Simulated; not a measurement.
# RbH, r2SCAN: a self-consistent calculation at fixed positions

Program: an electronic-structure code (development build), plane waves with its own PAW datasets. The cell is a known structure type with other elements put in, at an estimated volume. It was generated, and needn't be a real material.

## Input

Lengths are in Å, energies in eV and positions fractional. Keys for the starting density, mixing and convergence are left out.

```yaml
crystal:
  lattice:
    - [0.0, 3.1004, 3.1004]
    - [3.1004, 0.0, 3.1004]
    - [3.1004, 3.1004, 0.0]
  atoms:
    - { symbol: Rb, position: [0.0, 0.0, 0.0] }
    - { symbol: H, position: [0.5, 0.5, 0.5] }
kpoints:
  mp_grid: { grid: [5, 5, 5], shift: [0.0, 0.0, 0.0] }
magnetization:
  spin_polarized: false
scf:
  occupations: { method: gaussian, width: 0.0701 }
  lower_state_search: "off"
hamiltonian:
  pseudopotentials: { kind: paw }
  xc: r2scan
basis:
  ecutwfc: 500
```

## Result

- Free energy: -3294.4382 eV per cell, -1647.2191 eV per atom (its zero depends on the PAW datasets)
- Energy extrapolated to zero smearing: -3294.4382 eV per cell
- Valence electrons: 10
- k-points at the start of the run: 10
- Spin: not polarised

Electrons near each atom are the smooth valence density's integral over a sphere (radii in Å: Rb 1.40, H 0.66). The spheres may overlap, only waves up to 11 Å⁻¹ are summed, and the values aren't ionic charges.

| Atom | Electrons |
|---|---|
| Rb 1 | 7.45 |
| H 2 | 0.59 |

Long-wave Fourier components of the smooth valence density, as its integral over the cell times exp(-iG·r), in electrons:

| h k l | d, Å | Re | Im |
|---|---|---|---|
| 0 0 1 | 3.580 | 4.09 | 0.00 |
| 0 1 0 | 3.580 | 4.09 | 0.00 |
| 1 0 0 | 3.580 | 4.09 | 0.00 |
| 1 1 1 | 3.580 | 4.09 | 0.00 |
| 0 1 1 | 3.100 | 5.26 | 0.00 |
| 1 0 1 | 3.100 | 5.26 | 0.00 |
| 1 1 0 | 3.100 | 5.26 | 0.00 |
| 0 1 -1 | 2.192 | 2.88 | 0.00 |
| 1 0 -1 | 2.192 | 2.88 | 0.00 |
| 1 1 2 | 2.192 | 2.88 | 0.00 |
| 1 2 1 | 2.192 | 2.88 | 0.00 |
| 1 -1 0 | 2.192 | 2.88 | 0.00 |
| 2 1 1 | 2.192 | 2.88 | 0.00 |
| 0 1 2 | 1.870 | 1.11 | 0.00 |

This state isn't known to be the ground state.
